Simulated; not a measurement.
# Se2Bi2Te, PBE0: a self-consistent calculation at fixed positions

Program: an electronic-structure code (development build), plane waves with its own PAW datasets. The cell is a crystal's, with a point defect. It was generated, and needn't be a real material.

## Input

Lengths are in Å, energies in eV and positions fractional. Keys for the starting density, mixing and convergence are left out.

```yaml
crystal:
  lattice:
    - [4.036842, 0.006353, -0.010911]
    - [-2.012919, 3.504836, -0.000582]
    - [-2.041921, 1.149974, 9.381052]
  atoms:
    - { symbol: Se, position: [0.402319, 0.641284, 0.18889] }
    - { symbol: Bi, position: [0.612309, 0.37216, 0.806329] }
    - { symbol: Se, position: [0.200486, 0.755979, 0.658972] }
    - { symbol: Bi, position: [0.746731, 0.196755, 0.370155] }
    - { symbol: Te, position: [0.010522, 0.999163, 0.016833] }
kpoints:
  mp_grid: { grid: [4, 4, 1], shift: [0, 0, 0] }
magnetization:
  spin_polarized: false
scf:
  occupations: { method: gaussian, width: 0.0171 }
hamiltonian:
  pseudopotentials: { kind: paw }
  xc: pbe0
basis:
  ecutwfc: 420
```

## Result

The hybrid ran on the mesh above. Its free energy and density were then corrected to a 5×5×2 mesh, by adding the change that a PBE run showed between the two meshes.

- Free energy: -42718.2039 eV per cell, -8543.6408 eV per atom (its zero depends on the PAW datasets)
- Valence electrons: 78
- k-points at the start of the run: 10
- Spin: not polarised

Electrons near each atom are the smooth valence density's integral over a sphere (radii in Å: Se 1.40, Bi 1.40, Te 1.40). The spheres may overlap, only waves up to 11 Å⁻¹ are summed, and the values aren't ionic charges.

| Atom | Electrons |
|---|---|
| Se 1 | 14.98 |
| Bi 2 | 12.84 |
| Se 3 | 15.10 |
| Bi 4 | 12.70 |
| Te 5 | 14.23 |

Long-wave Fourier components of the smooth valence density, as its integral over the cell times exp(-iG·r), in electrons:

| h k l | d, Å | Re | Im |
|---|---|---|---|
| 0 0 1 | 9.377 | 7.67 | 0.03 |
| 0 0 2 | 4.689 | -12.0 | -5.82 |
| 0 1 0 | 3.482 | 0.22 | 6.02 |
| 1 0 0 | 3.474 | -2.51 | -3.92 |
| 1 -1 -1 | 3.469 | -1.82 | 5.27 |
| 1 0 -1 | 3.405 | -1.61 | -5.79 |
| 0 1 1 | 3.401 | 1.57 | -1.15 |
| 1 -1 0 | 3.389 | -7.68 | 0.80 |
| 0 1 -1 | 3.143 | 4.54 | 1.92 |
| 1 -1 -2 | 3.133 | 6.54 | -0.59 |
| 1 0 1 | 3.128 | 6.30 | 3.55 |
| 0 0 3 | 3.126 | 9.34 | -6.00 |
| 1 0 -2 | 2.983 | 43.6 | 6.78 |
| 0 1 2 | 2.972 | 44.5 | -4.38 |

This state isn't known to be the ground state.
